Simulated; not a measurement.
# Sm4N4, PBE: a self-consistent calculation at fixed positions

Program: an electronic-structure code (development build), plane waves with its own PAW datasets. The cell is strained, with displaced atoms. It was generated, and needn't be a real material.

## Input

Lengths are in Å, energies in eV and positions fractional. Keys for the starting density, mixing and convergence are left out.

```yaml
crystal:
  lattice:
    - [-2.503412, 2.482636, 5.121724]
    - [2.517287, -2.518121, 5.146404]
    - [2.592321, 2.58235, -0.005402]
  atoms:
    - { symbol: Sm, position: [0.998759, 0.987259, 0.949343] }
    - { symbol: Sm, position: [0.996354, 0.508108, 0.529059] }
    - { symbol: Sm, position: [0.452983, 0.031831, 0.470544] }
    - { symbol: Sm, position: [0.517394, 0.492336, 0.976234] }
    - { symbol: "N", position: [0.22267, 0.273719, 0.001211] }
    - { symbol: "N", position: [0.236974, 0.761161, 0.510997] }
    - { symbol: "N", position: [0.748244, 0.281676, 0.470585] }
    - { symbol: "N", position: [0.749563, 0.748653, 0.990759] }
kpoints:
  mp_grid: { grid: [3, 3, 5], shift: [0.0, 0.0, 0.0] }
magnetization:
  spin_polarized: false
scf:
  occupations: { method: fermi_dirac }
  lower_state_search: "off"
hamiltonian:
  pseudopotentials: { kind: paw }
  xc: pbe
basis:
  ecutwfc: 420
```

## Result

- Free energy: -34506.8121 eV per cell, -4313.3515 eV per atom (its zero depends on the PAW datasets)
- Energy extrapolated to zero smearing: -34505.4179 eV per cell
- Valence electrons: 84
- k-points at the start of the run: 23
- Spin: not polarised

Electrons near each atom are the smooth valence density's integral over a sphere (radii in Å: Sm 1.40, N 1.02). The spheres may overlap, only waves up to 11 Å⁻¹ are summed, and the values aren't ionic charges.

| Atom | Electrons |
|---|---|
| Sm 1 | 13.76 |
| Sm 2 | 13.80 |
| Sm 3 | 13.72 |
| Sm 4 | 13.75 |
| N 5 | 4.75 |
| N 6 | 4.73 |
| N 7 | 4.72 |
| N 8 | 4.68 |

Long-wave Fourier components of the smooth valence density, as the integral over the cell of the density times exp(-iG·r), in electrons:

| h k l | d, Å | Re | Im |
|---|---|---|---|
| 0 1 0 | 5.851 | -1.63 | -1.39 |
| 1 0 0 | 5.813 | 1.78 | -1.90 |
| 1 1 0 | 5.134 | -0.09 | -1.48 |
| 0 0 1 | 3.659 | -0.22 | 4.47 |
| 1 -1 0 | 3.543 | 1.03 | -8.02 |
| 0 1 1 | 3.104 | -2.04 | -0.15 |
| 1 0 -1 | 3.104 | -0.33 | -1.22 |
| 0 1 -1 | 3.100 | 1.41 | 3.09 |
| 1 2 0 | 3.090 | -0.74 | 2.07 |
| 1 0 1 | 3.090 | -0.31 | 8.15 |
| 2 1 0 | 3.074 | -0.25 | 5.68 |
| 1 1 -1 | 2.984 | 20.2 | -2.17 |
| 1 1 1 | 2.975 | 19.3 | 4.67 |
| 0 2 0 | 2.925 | 19.7 | 0.77 |

This state isn't known to be the ground state. Spin polarisation was switched off, and a magnetic state may lie much lower.
